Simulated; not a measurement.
# V4Ga10, r2SCAN: a self-consistent calculation at fixed positions

Program: an electronic-structure code (development build), plane waves with its own PAW datasets. The cell is a crystal's, with a point defect. It was generated, and needn't be a real material.

## Input

Lengths are in Å, energies in eV and positions fractional. Keys for the starting density, mixing and convergence are left out.

```yaml
crystal:
  lattice:
    - [8.790576, -0.061665, 0.058201]
    - [-0.061665, 8.784603, -0.040019]
    - [0.017477, -0.012017, 2.655563]
  atoms:
    - { symbol: V, position: [0.310695, 0.808701, 0.4821] }
    - { symbol: V, position: [0.188475, 0.328468, 0.491722] }
    - { symbol: Ga, position: [0.6674, 0.171327, 0.50114] }
    - { symbol: V, position: [0.8194, 0.672216, 0.499749] }
    - { symbol: Ga, position: [0.286434, 0.561051, 0.998625] }
    - { symbol: Ga, position: [0.437705, 0.29206, 0.951059] }
    - { symbol: Ga, position: [0.705919, 0.443353, 0.025553] }
    - { symbol: Ga, position: [0.564515, 0.683485, 0.986358] }
    - { symbol: Ga, position: [0.791374, 0.94623, 0.047023] }
    - { symbol: Ga, position: [0.924947, 0.197172, 0.980789] }
    - { symbol: Ga, position: [0.208186, 0.063538, 0.987037] }
    - { symbol: Ga, position: [0.071359, 0.788808, 0.074614] }
    - { symbol: Ga, position: [0.496765, 0.003188, 0.029245] }
    - { symbol: V, position: [0.997662, 0.495191, 0.93314] }
kpoints:
  mp_grid: { grid: [2, 2, 7], shift: [0.5, 0.0, 0.5] }
magnetization:
  spin_polarized: false
scf:
  occupations: { method: fermi_dirac }
  lower_state_search: "off"
hamiltonian:
  pseudopotentials: { kind: paw }
  xc: r2scan
basis:
  ecutwfc: 500
```

## Result

- Free energy: -49570.1376 eV per cell, -3540.7241 eV per atom (its zero depends on the PAW datasets)
- Energy extrapolated to zero smearing: -49569.9973 eV per cell
- Valence electrons: 182
- k-points at the start of the run: 14
- Spin: not polarised

Electrons near each atom are the smooth valence density's integral over a sphere (radii in Å: V 1.40, Ga 1.40). The spheres may overlap, only waves up to 11 Å⁻¹ are summed, and the values aren't ionic charges.

| Atom | Electrons |
|---|---|
| V 1 | 12.46 |
| V 2 | 12.50 |
| Ga 3 | 12.52 |
| V 4 | 12.49 |
| Ga 5 | 12.47 |
| Ga 6 | 12.38 |
| Ga 7 | 12.37 |
| Ga 8 | 12.29 |
| Ga 9 | 12.30 |
| Ga 10 | 12.27 |
| Ga 11 | 12.25 |
| Ga 12 | 12.38 |
| Ga 13 | 12.46 |
| V 14 | 12.42 |

Long-wave Fourier components of the smooth valence density, as its integral over the cell times exp(-iG·r), in electrons:

| h k l | d, Å | Re | Im |
|---|---|---|---|
| 1 0 0 | 8.789 | -1.38 | -0.71 |
| 0 1 0 | 8.784 | -2.44 | -0.72 |
| 1 -1 0 | 6.257 | -9.41 | -1.62 |
| 1 1 0 | 6.170 | -5.91 | 3.17 |
| 2 0 0 | 4.395 | -15.4 | -1.44 |
| 0 2 0 | 4.392 | -6.70 | -7.24 |
| 2 -1 0 | 3.952 | 5.26 | 2.88 |
| 1 -2 0 | 3.951 | -11.9 | 1.06 |
| 2 1 0 | 3.909 | -3.95 | -0.97 |
| 1 2 0 | 3.907 | 11.8 | 6.78 |
| 2 -2 0 | 3.128 | -11.2 | 0.62 |
| 2 2 0 | 3.085 | -12.3 | -2.12 |
| 3 0 0 | 2.930 | -3.38 | 5.45 |
| 0 3 0 | 2.928 | 2.32 | -3.06 |

This state isn't known to be the ground state.
